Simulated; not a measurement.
# H2Cl2, PBEsol: a self-consistent calculation at fixed positions

Program: an electronic-structure code (development build), plane waves with its own PAW datasets. The cell is strained, with displaced atoms. It was generated, and needn't be a real material.

## Input

Lengths are in Å, energies in eV and positions fractional. Keys for the starting density, mixing and convergence are left out.

```yaml
crystal:
  lattice:
    - [-2.481704, -0.006588, 2.919264]
    - [2.439531, -0.030783, 2.882113]
    - [-0.025734, 5.404077, -0.035015]
  atoms:
    - { symbol: H, position: [0.008712, 0.001903, 0.012466] }
    - { symbol: H, position: [0.483231, 0.480874, 0.478478] }
    - { symbol: Cl, position: [0.999695, 0.003634, 0.489692] }
    - { symbol: Cl, position: [0.511419, 0.4987, 0.999992] }
kpoints:
  mp_grid: { grid: [5, 5, 4], shift: [0.0, 0.0, 0.0] }
magnetization:
  spin_polarized: false
scf:
  occupations: { method: fermi_dirac }
  lower_state_search: "off"
hamiltonian:
  pseudopotentials: { kind: paw }
  xc: pbesol
basis:
  ecutwfc: 420
```

## Result

- Free energy: -2149.0084 eV per cell, -537.2521 eV per atom (its zero depends on the PAW datasets)
- Energy extrapolated to zero smearing: -2148.9935 eV per cell
- Valence electrons: 16
- k-points at the start of the run: 51
- Spin: not polarised

Electrons near each atom are the smooth valence density's integral over a sphere (radii in Å: H 0.66, Cl 1.28). The spheres may overlap, only waves up to 11 Å⁻¹ are summed, and the values aren't ionic charges.

| Atom | Electrons |
|---|---|
| H 1 | 0.29 |
| H 2 | 0.29 |
| Cl 3 | 5.93 |
| Cl 4 | 5.93 |

Long-wave Fourier components of the smooth valence density, as its integral over the cell times exp(-iG·r), in electrons:

| h k l | d, Å | Re | Im |
|---|---|---|---|
| 0 0 1 | 5.404 | 0.02 | -0.53 |
| 1 0 0 | 3.780 | 0.01 | 0.24 |
| 0 1 0 | 3.725 | 0.00 | -0.22 |
| 1 0 -1 | 3.099 | -6.31 | 0.49 |
| 1 0 1 | 3.096 | -6.31 | 0.07 |
| 0 1 -1 | 3.090 | -6.28 | 0.31 |
| 0 1 1 | 3.045 | -6.18 | -0.10 |
| 1 1 0 | 2.900 | 7.18 | -0.20 |
| 0 0 2 | 2.702 | 6.40 | 0.41 |
| 1 1 -1 | 2.569 | 0.01 | 0.05 |
| 1 1 1 | 2.542 | 0.01 | -0.46 |
| 1 -1 0 | 2.460 | 5.44 | -0.15 |
| 1 -1 1 | 2.248 | 0.00 | -0.41 |
| 0 1 -2 | 2.204 | -0.02 | -0.21 |

This state isn't known to be the ground state.
